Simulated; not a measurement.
# Ca2Bi4P4, r2SCAN with spin-orbit coupling: a self-consistent calculation at fixed positions

Program: an electronic-structure code (development build), plane waves with its own PAW datasets. The cell is a known structure type with other elements put in, at an estimated volume. It was generated, and needn't be a real material.

## Input

Lengths are in Å, energies in eV and positions fractional. Keys for the starting density, mixing and convergence are left out.

```yaml
crystal:
  lattice:
    - [2.091998, 3.623442, 0.0]
    - [-2.091998, 3.623442, 0.0]
    - [0.0, 0.0, 18.109146]
  atoms:
    - { symbol: Ca, position: [0.0, 0.0, 0.5] }
    - { symbol: Ca, position: [0.0, 0.0, 0.0] }
    - { symbol: Bi, position: [0.6667, 0.6666, 0.32934] }
    - { symbol: Bi, position: [0.3334, 0.3333, 0.82934] }
    - { symbol: Bi, position: [0.6667, 0.6666, 0.17066] }
    - { symbol: Bi, position: [0.3333, 0.3333, 0.67066] }
    - { symbol: P, position: [0.3333, 0.3334, 0.39679] }
    - { symbol: P, position: [0.6666, 0.6667, 0.89679] }
    - { symbol: P, position: [0.3333, 0.3334, 0.10321] }
    - { symbol: P, position: [0.6667, 0.6667, 0.60321] }
kpoints:
  mp_grid: { grid: [5, 5, 1], shift: [0.0, 0.0, 0.5] }
magnetization:
  noncollinear: true
  spin_orbit: true
scf:
  occupations: { method: fermi_dirac }
hamiltonian:
  pseudopotentials: { kind: paw_fr }
  xc: r2scan
basis:
  ecutwfc: 500
```

## Result

- Free energy: -56188.1338 eV per cell, -5618.8134 eV per atom (its zero depends on the PAW datasets)
- Energy extrapolated to zero smearing: -56188.0155 eV per cell
- Valence electrons: 100
- k-points at the start of the run: 9
- Spin: spinor wavefunctions, with every site's spin moment under 0.01 μB

Electrons near each atom are the smooth valence density's integral over a sphere (radii in Å: Ca 1.40, Bi 1.40, P 1.39). The spheres may overlap, only waves up to 11 Å⁻¹ are summed, and the values aren't ionic charges.

| Atom | Electrons |
|---|---|
| Ca 1 | 8.37 |
| Ca 2 | 8.37 |
| Bi 3 | 12.92 |
| Bi 4 | 12.92 |
| Bi 5 | 12.92 |
| Bi 6 | 12.92 |
| P 7 | 4.50 |
| P 8 | 4.50 |
| P 9 | 4.50 |
| P 10 | 4.50 |

Long-wave Fourier components of the smooth valence density, as its integral over the cell times exp(-iG·r), in electrons:

| h k l | d, Å | Re | Im |
|---|---|---|---|
| 0 0 2 | 9.055 | -6.78 | 0.00 |
| 0 0 4 | 4.527 | -14.5 | 0.00 |
| 0 1 0 | 3.623 | -11.2 | 0.00 |
| 1 0 0 | 3.623 | -11.2 | 0.00 |
| 1 1 0 | 3.623 | -11.2 | 0.00 |
| 0 1 1 | 3.553 | 23.0 | 0.01 |
| 0 1 -1 | 3.553 | -23.0 | -0.01 |
| 1 0 1 | 3.553 | 23.0 | 0.00 |
| 1 0 -1 | 3.553 | -23.0 | 0.01 |
| 1 1 1 | 3.553 | -23.0 | 0.00 |
| 1 1 -1 | 3.553 | 23.0 | 0.01 |
| 0 1 2 | 3.364 | 20.5 | 0.00 |
| 0 1 -2 | 3.364 | 20.5 | 0.00 |
| 1 0 2 | 3.364 | 20.5 | -0.01 |

This state isn't known to be the ground state.
